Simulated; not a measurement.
# Cs4F8O2Te2, PBE: a self-consistent calculation at fixed positions

Program: an electronic-structure code (development build), plane waves with its own PAW datasets. The cell matches entry 1536079 of the Crystallography Open Database, at 1.013 times its volume per atom.

## Input

Lengths are in Å, energies in eV and positions fractional. Keys for the starting density, mixing and convergence are left out.

```yaml
crystal:
  lattice:
    - [6.723502, 0.0, 0.0]
    - [3.361751, -7.351363, 0.0]
    - [0.0, 0.0, -7.201428]
  atoms:
    - { symbol: Cs, position: [0.56461, 0.87078, 0.75] }
    - { symbol: Cs, position: [0.43539, 0.12922, 0.25] }
    - { symbol: F, position: [0.114, 0.2166, 0.9481] }
    - { symbol: F, position: [0.886, 0.7834, 0.4481] }
    - { symbol: F, position: [0.3306, 0.7834, 0.0519] }
    - { symbol: F, position: [0.6694, 0.2166, 0.5519] }
    - { symbol: F, position: [0.886, 0.7834, 0.0519] }
    - { symbol: F, position: [0.114, 0.2166, 0.5519] }
    - { symbol: F, position: [0.6694, 0.2166, 0.9481] }
    - { symbol: F, position: [0.3306, 0.7834, 0.4481] }
    - { symbol: Cs, position: [0.24244, 0.51512, 0.75] }
    - { symbol: Cs, position: [0.75756, 0.48488, 0.25] }
    - { symbol: O, position: [0.7729, 0.4542, 0.75] }
    - { symbol: O, position: [0.2271, 0.5458, 0.25] }
    - { symbol: Te, position: [0.89406, 0.21188, 0.75] }
    - { symbol: Te, position: [0.10594, 0.78812, 0.25] }
kpoints:
  mp_grid: { grid: [3, 3, 3], shift: [0.0, 0.5, 0.5] }
magnetization:
  spin_polarized: false
scf:
  occupations: { method: fermi_dirac }
  lower_state_search: "off"
hamiltonian:
  pseudopotentials: { kind: paw }
  xc: pbe
basis:
  ecutwfc: 420
```

## Result

- Free energy: -44254.1768 eV per cell, -2765.8860 eV per atom (its zero depends on the PAW datasets)
- Energy extrapolated to zero smearing: -44254.1768 eV per cell
- Valence electrons: 136
- k-points at the start of the run: 8
- Spin: not polarised

Electrons near each atom are the smooth valence density's integral over a sphere (radii in Å: Cs 1.40, F 0.96, O 0.95, Te 1.40). The spheres may overlap, only waves up to 11 Å⁻¹ are summed, and the values aren't ionic charges.

| Atom | Electrons |
|---|---|
| Cs 1 | 6.70 |
| Cs 2 | 6.70 |
| F 3 | 6.71 |
| F 4 | 6.71 |
| F 5 | 6.71 |
| F 6 | 6.71 |
| F 7 | 6.71 |
| F 8 | 6.71 |
| F 9 | 6.71 |
| F 10 | 6.71 |
| Cs 11 | 6.69 |
| Cs 12 | 6.69 |
| O 13 | 5.74 |
| O 14 | 5.74 |
| Te 15 | 14.64 |
| Te 16 | 14.64 |

Long-wave Fourier components of the smooth valence density, as its integral over the cell times exp(-iG·r), in electrons:

| h k l | d, Å | Re | Im |
|---|---|---|---|
| 0 1 0 | 7.351 | 2.32 | 0.00 |
| 1 0 0 | 6.114 | 18.4 | 0.00 |
| 1 1 0 | 6.114 | 18.4 | 0.00 |
| 0 1 1 | 5.144 | 34.3 | 0.00 |
| 0 1 -1 | 5.144 | -34.3 | 0.00 |
| 1 0 1 | 4.661 | -21.0 | 0.00 |
| 1 0 -1 | 4.661 | 21.0 | 0.00 |
| 1 1 1 | 4.661 | 21.0 | 0.00 |
| 1 1 -1 | 4.661 | -21.0 | 0.00 |
| 1 2 0 | 3.960 | -21.7 | 0.00 |
| 1 -1 0 | 3.960 | -21.7 | 0.00 |
| 0 2 0 | 3.676 | -46.0 | 0.00 |
| 0 0 2 | 3.601 | -9.39 | 0.00 |
| 1 2 1 | 3.470 | 27.0 | 0.00 |

This state isn't known to be the ground state.
